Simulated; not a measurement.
# O4In2Ag2, a composed functional: a self-consistent calculation at fixed positions

Program: an electronic-structure code (development build), plane waves with its own PAW datasets. The cell is a crystal's, with a point defect. It was generated, and needn't be a real material.

## Input

Lengths are in Å, energies in eV and positions fractional. Keys for the starting density, mixing and convergence are left out.

```yaml
crystal:
  lattice:
    - [1.605177, 2.794927, 0.046109]
    - [-1.638717, 2.814291, 0.025655]
    - [0.077435, 0.156859, 12.578632]
  atoms:
    - { symbol: O, position: [0.374897, 0.295491, 0.083411] }
    - { symbol: O, position: [0.560261, 0.724056, 0.59308] }
    - { symbol: O, position: [0.3556, 0.384077, 0.427313] }
    - { symbol: O, position: [0.607506, 0.752451, 0.915661] }
    - { symbol: In, position: [0.996605, 0.993506, 0.987312] }
    - { symbol: Ag, position: [0.014188, 0.973103, 0.492384] }
    - { symbol: Ag, position: [0.353654, 0.342526, 0.257989] }
    - { symbol: In, position: [0.677226, 0.677357, 0.750723] }
kpoints:
  mp_grid: { grid: [6, 6, 2], shift: [0.0, 0.0, 0.0] }
magnetization:
  spin_polarized: false
scf:
  occupations: { method: gaussian, width: 0.0637 }
  lower_state_search: "off"
hamiltonian:
  pseudopotentials: { kind: paw }
  xc: { exchange: pbe, correlation: pbe }
basis:
  ecutwfc: 420
```

## Result

- Free energy: -28639.4092 eV per cell, -3579.9262 eV per atom (its zero depends on the PAW datasets)
- Energy extrapolated to zero smearing: -28639.4059 eV per cell
- Valence electrons: 88
- k-points at the start of the run: 40
- Spin: not polarised

Electrons near each atom are the smooth valence density's integral over a sphere (radii in Å: O 0.95, In 1.40, Ag 1.40). The spheres may overlap, only waves up to 11 Å⁻¹ are summed, and the values aren't ionic charges.

| Atom | Electrons |
|---|---|
| O 1 | 5.64 |
| O 2 | 5.61 |
| O 3 | 5.68 |
| O 4 | 5.83 |
| In 5 | 11.98 |
| Ag 6 | 18.57 |
| Ag 7 | 17.96 |
| In 8 | 11.64 |

Long-wave Fourier components of the smooth valence density, as the integral over the cell of the density times exp(-iG·r), in electrons:

| h k l | d, Å | Re | Im |
|---|---|---|---|
| 0 0 1 | 12.575 | -6.90 | -5.21 |
| 0 0 2 | 6.287 | 11.0 | 4.38 |
| 0 0 3 | 4.192 | -3.75 | 5.59 |
| 0 0 4 | 3.144 | 31.7 | 3.14 |
| 0 1 0 | 2.823 | 4.18 | 0.17 |
| 1 1 0 | 2.804 | 4.65 | 7.57 |
| 1 0 0 | 2.793 | -4.34 | -6.16 |
| 0 1 1 | 2.755 | -25.6 | 3.12 |
| 0 1 -1 | 2.753 | 21.8 | -6.95 |
| 1 1 1 | 2.752 | 16.5 | -2.12 |
| 1 0 1 | 2.740 | -25.0 | 5.91 |
| 1 1 -1 | 2.722 | -31.5 | 0.03 |
| 1 0 -1 | 2.713 | 16.3 | 0.19 |
| 1 1 2 | 2.585 | 20.4 | -1.22 |

This state isn't known to be the ground state.
